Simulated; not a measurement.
# Rb2Se4Sn, PBE: a self-consistent calculation at fixed positions

Program: an electronic-structure code (development build), plane waves with its own PAW datasets. The cell is a known structure type with other elements put in, then strained and with its atoms displaced. It was generated, and needn't be a real material.

## Input

Lengths are in Å, energies in eV and positions fractional. Keys for the starting density, mixing and convergence are left out.

```yaml
crystal:
  lattice:
    - [-0.010019, 6.21294, -0.011709]
    - [6.187653, -0.010019, -0.005874]
    - [3.094692, 3.113173, -6.197469]
  atoms:
    - { symbol: Rb, position: [0.509302, 0.501361, 0.003879] }
    - { symbol: Rb, position: [0.243282, 0.747391, 0.514576] }
    - { symbol: Se, position: [0.876701, 0.323061, 0.774502] }
    - { symbol: Se, position: [0.69334, 0.63695, 0.224609] }
    - { symbol: Se, position: [0.347191, 0.915582, 0.776553] }
    - { symbol: Se, position: [0.099545, 0.128636, 0.213938] }
    - { symbol: Sn, position: [0.766195, 0.264154, 0.482939] }
kpoints:
  mp_grid: { grid: [3, 3, 3], shift: [0.5, 0.5, 0.5] }
magnetization:
  spin_polarized: false
scf:
  occupations: { method: fermi_dirac }
  lower_state_search: "off"
hamiltonian:
  pseudopotentials: { kind: paw }
  xc: pbe
basis:
  ecutwfc: 420
```

## Result

- Free energy: -34435.2470 eV per cell, -4919.3210 eV per atom (its zero depends on the PAW datasets)
- Energy extrapolated to zero smearing: -34435.0791 eV per cell
- Valence electrons: 96
- k-points at the start of the run: 14
- Spin: not polarised

Electrons near each atom are the smooth valence density's integral over a sphere (radii in Å: Rb 1.40, Se 1.40, Sn 1.40). The spheres may overlap, only waves up to 11 Å⁻¹ are summed, and the values aren't ionic charges.

| Atom | Electrons |
|---|---|
| Rb 1 | 7.63 |
| Rb 2 | 7.60 |
| Se 3 | 14.90 |
| Se 4 | 14.97 |
| Se 5 | 14.87 |
| Se 6 | 14.90 |
| Sn 7 | 12.14 |

Long-wave Fourier components of the smooth valence density, as its integral over the cell times exp(-iG·r), in electrons:

| h k l | d, Å | Re | Im |
|---|---|---|---|
| 0 0 1 | 6.189 | -1.61 | -0.61 |
| 1 0 1 | 5.561 | 2.28 | -8.53 |
| 1 0 0 | 5.544 | 3.18 | 8.23 |
| 0 1 1 | 5.539 | 0.35 | 8.91 |
| 0 1 0 | 5.530 | -1.47 | -9.54 |
| 1 -1 0 | 4.391 | -9.45 | -3.63 |
| 1 1 1 | 4.377 | -9.27 | -0.81 |
| 1 -1 1 | 3.584 | 19.2 | -45.2 |
| 1 1 2 | 3.580 | 19.6 | 44.2 |
| 1 -1 -1 | 3.579 | 21.1 | 43.9 |
| 1 1 0 | 3.567 | 17.7 | -47.8 |
| 1 0 2 | 3.443 | -11.8 | -1.13 |
| 0 1 2 | 3.436 | -7.32 | 0.54 |
| 1 0 -1 | 3.431 | -11.3 | -0.18 |

This state isn't known to be the ground state.
